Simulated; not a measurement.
# Co2B2Nd, PBE: a self-consistent calculation at fixed positions

Program: an electronic-structure code (development build), plane waves with its own PAW datasets. The cell is strained, with displaced atoms. It was generated, and needn't be a real material.

## Input

Lengths are in Å, energies in eV and positions fractional. Keys for the starting density, mixing and convergence are left out.

```yaml
crystal:
  lattice:
    - [0.009942, 3.529511, 0.031034]
    - [3.470498, 0.009942, 0.003639]
    - [1.735275, 1.72755, -4.735107]
  atoms:
    - { symbol: Co, position: [0.798796, 0.265387, 0.525949] }
    - { symbol: Co, position: [0.234596, 0.715815, 0.514865] }
    - { symbol: B, position: [0.372352, 0.36243, 0.238934] }
    - { symbol: B, position: [0.574224, 0.629319, 0.78497] }
    - { symbol: Nd, position: [0.947949, 0.040226, 0.006727] }
kpoints:
  mp_grid: { grid: [5, 6, 4], shift: [0.5, 0.0, 0.0] }
magnetization:
  spin_polarized: true
scf:
  occupations: { method: fermi_dirac }
hamiltonian:
  pseudopotentials: { kind: paw }
  xc: pbe
basis:
  ecutwfc: 420
```

## Result

- Free energy: -17895.7269 eV per cell, -3579.1454 eV per atom (its zero depends on the PAW datasets)
- Energy extrapolated to zero smearing: -17895.6156 eV per cell
- Valence electrons: 54
- k-points at the start of the run: 62
- Spin: collinear
- Total spin moment of the cell: about 3.0 μB

Electrons near each atom are the smooth valence density's integral over a sphere (radii in Å: Co 1.39, B 1.15, Nd 1.40). The spheres may overlap, only waves up to 11 Å⁻¹ are summed, and the values aren't ionic charges. The spin moments are the program's own, from other spheres that don't overlap.

| Atom | Electrons | Spin moment, μB |
|---|---|---|
| Co 1 | 17.33 | -0.07 |
| Co 2 | 17.30 | -0.05 |
| B 3 | 2.85 | 0.01 |
| B 4 | 2.88 | 0.00 |
| Nd 5 | 11.87 | 2.83 |

Long-wave Fourier components of the smooth valence density, as its integral over the cell times exp(-iG·r), in electrons:

| h k l | d, Å | Re | Im |
|---|---|---|---|
| 0 0 1 | 4.752 | -18.9 | 3.36 |
| 1 0 0 | 3.328 | 9.78 | 1.42 |
| 1 0 1 | 3.289 | -1.18 | 3.31 |
| 0 1 0 | 3.262 | 0.90 | -2.15 |
| 0 1 1 | 3.258 | 9.34 | -2.36 |
| 1 1 1 | 2.482 | -13.7 | 4.03 |
| 1 -1 0 | 2.467 | -16.2 | 6.60 |
| 1 0 -1 | 2.378 | 1.38 | 1.78 |
| 0 0 2 | 2.376 | 23.9 | -5.66 |
| 0 1 -1 | 2.342 | 7.95 | -0.33 |
| 0 1 2 | 2.337 | 0.10 | -0.60 |
| 1 0 2 | 2.337 | 10.7 | -0.96 |
| 1 1 0 | 2.212 | 23.4 | -0.58 |
| 1 -1 -1 | 2.200 | 24.2 | 1.60 |

This state isn't known to be the ground state. An open f shell has many self-consistent states, and a run often ends in a higher one.
